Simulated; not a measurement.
# Sb3Ti2Cu, r2SCAN: a self-consistent calculation at fixed positions

Program: an electronic-structure code (development build), plane waves with its own PAW datasets. The cell is strained, with displaced atoms. It was generated, and needn't be a real material.

## Input

Lengths are in Å, energies in eV and positions fractional. Keys for the starting density, mixing and convergence are left out.

```yaml
crystal:
  lattice:
    - [3.936193, 0.027726, -0.023379]
    - [0.027726, 3.915977, 0.04993]
    - [-0.051506, 0.110001, 8.803059]
  atoms:
    - { symbol: Sb, position: [0.046693, 0.494761, 0.361104] }
    - { symbol: Sb, position: [0.478575, 0.01327, 0.630165] }
    - { symbol: Ti, position: [0.981777, 0.52717, 0.708741] }
    - { symbol: Ti, position: [0.463653, 0.949874, 0.279038] }
    - { symbol: Sb, position: [0.486576, 0.543294, 0.006509] }
    - { symbol: Cu, position: [0.06808, 0.938766, 0.011132] }
kpoints:
  mp_grid: { grid: [5, 5, 2], shift: [0.5, 0.0, 0.0] }
magnetization:
  spin_polarized: false
scf:
  occupations: { method: fermi_dirac }
  lower_state_search: "off"
hamiltonian:
  pseudopotentials: { kind: paw }
  xc: r2scan
basis:
  ecutwfc: 500
```

## Result

- Free energy: -31137.5577 eV per cell, -5189.5930 eV per atom (its zero depends on the PAW datasets)
- Energy extrapolated to zero smearing: -31137.4801 eV per cell
- Valence electrons: 88
- k-points at the start of the run: 26
- Spin: not polarised

Electrons near each atom are the smooth valence density's integral over a sphere (radii in Å: Sb 1.40, Ti 1.40, Cu 1.40). The spheres may overlap, only waves up to 11 Å⁻¹ are summed, and the values aren't ionic charges.

| Atom | Electrons |
|---|---|
| Sb 1 | 13.24 |
| Sb 2 | 13.20 |
| Ti 3 | 10.60 |
| Ti 4 | 10.74 |
| Sb 5 | 13.21 |
| Cu 6 | 18.60 |

Long-wave Fourier components of the smooth valence density, as its integral over the cell times exp(-iG·r), in electrons:

| h k l | d, Å | Re | Im |
|---|---|---|---|
| 0 0 1 | 8.800 | 8.82 | -2.56 |
| 0 0 2 | 4.400 | 8.53 | -4.69 |
| 1 0 0 | 3.936 | 3.71 | -13.2 |
| 0 1 0 | 3.915 | 4.27 | 11.9 |
| 0 1 1 | 3.611 | 7.03 | 7.72 |
| 1 0 -1 | 3.609 | 8.61 | -4.75 |
| 1 0 1 | 3.577 | -0.46 | -4.13 |
| 0 1 -1 | 3.544 | 2.93 | 9.43 |
| 0 1 2 | 2.962 | 5.88 | -7.96 |
| 1 0 -2 | 2.951 | 2.37 | -15.1 |
| 0 0 3 | 2.933 | 45.8 | -1.88 |
| 1 0 2 | 2.916 | 5.23 | 4.40 |
| 0 1 -2 | 2.889 | 5.27 | 17.1 |
| 1 1 0 | 2.796 | -6.62 | -3.63 |

This state isn't known to be the ground state.
